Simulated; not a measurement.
# Ni5Sn2S7, r2SCAN: a self-consistent calculation at fixed positions

Program: an electronic-structure code (development build), plane waves with its own PAW datasets. The cell is a known structure type with other elements put in, then strained and with its atoms displaced. It was generated, and needn't be a real material.

## Input

Lengths are in Å, energies in eV and positions fractional. Keys for the starting density, mixing and convergence are left out.

```yaml
crystal:
  lattice:
    - [-0.02029, 5.351839, -0.056843]
    - [6.023996, -2.698547, 0.024753]
    - [1.209368, 0.083961, -8.264504]
  atoms:
    - { symbol: Ni, position: [0.774489, 0.003936, 0.501914] }
    - { symbol: Ni, position: [0.607195, 0.711379, 0.923553] }
    - { symbol: Ni, position: [0.900659, 0.301306, 0.073682] }
    - { symbol: Ni, position: [0.481723, 0.445501, 0.360191] }
    - { symbol: Ni, position: [0.066902, 0.570763, 0.644495] }
    - { symbol: Sn, position: [0.338142, 0.145958, 0.773657] }
    - { symbol: Sn, position: [0.226055, 0.863491, 0.227402] }
    - { symbol: S, position: [0.00408, 0.999115, 0.007974] }
    - { symbol: S, position: [0.142666, 0.289063, 0.571526] }
    - { symbol: S, position: [0.862167, 0.714854, 0.442241] }
    - { symbol: S, position: [0.455424, 0.837757, 0.713659] }
    - { symbol: S, position: [0.607405, 0.167795, 0.291426] }
    - { symbol: S, position: [0.750494, 0.448155, 0.859005] }
    - { symbol: S, position: [0.281477, 0.546153, 0.149296] }
kpoints:
  mp_grid: { grid: [4, 3, 2], shift: [0.5, 0.5, 0.0] }
magnetization:
  spin_polarized: false
scf:
  occupations: { method: methfessel_paxton, width: 0.0502 }
  lower_state_search: "off"
hamiltonian:
  pseudopotentials: { kind: paw }
  xc: r2scan
basis:
  ecutwfc: 500
```

## Result

- Free energy: -47648.4965 eV per cell, -3403.4640 eV per atom (its zero depends on the PAW datasets)
- Energy extrapolated to zero smearing: -47648.4968 eV per cell
- Valence electrons: 160
- k-points at the start of the run: 12
- Spin: not polarised

Electrons near each atom are the smooth valence density's integral over a sphere (radii in Å: Ni 1.38, Sn 1.40, S 1.32). The spheres may overlap, only waves up to 11 Å⁻¹ are summed, and the values aren't ionic charges.

| Atom | Electrons |
|---|---|
| Ni 1 | 17.81 |
| Ni 2 | 17.75 |
| Ni 3 | 17.87 |
| Ni 4 | 17.74 |
| Ni 5 | 17.82 |
| Sn 6 | 12.42 |
| Sn 7 | 12.45 |
| S 8 | 5.43 |
| S 9 | 5.58 |
| S 10 | 5.48 |
| S 11 | 5.53 |
| S 12 | 5.52 |
| S 13 | 5.46 |
| S 14 | 5.53 |

Long-wave Fourier components of the smooth valence density, as its integral over the cell times exp(-iG·r), in electrons:

| h k l | d, Å | Re | Im |
|---|---|---|---|
| 0 0 1 | 8.262 | -4.98 | 0.81 |
| 0 1 0 | 5.950 | -10.2 | 0.90 |
| 0 1 1 | 5.200 | -12.1 | -0.13 |
| 1 -1 0 | 4.899 | -1.32 | 13.9 |
| 1 0 0 | 4.861 | -0.99 | 8.19 |
| 0 1 -1 | 4.526 | 5.29 | -0.85 |
| 1 0 1 | 4.342 | 0.45 | 8.20 |
| 1 -1 -1 | 4.291 | -1.15 | 3.11 |
| 1 -1 1 | 4.141 | -4.30 | -1.59 |
| 0 0 2 | 4.131 | 7.90 | -0.25 |
| 1 0 -1 | 4.052 | -2.09 | -1.52 |
| 0 1 2 | 3.651 | -2.55 | -1.02 |
| 1 0 2 | 3.278 | 0.80 | -5.68 |
| 1 -1 -2 | 3.223 | 1.12 | -9.45 |

This state isn't known to be the ground state.
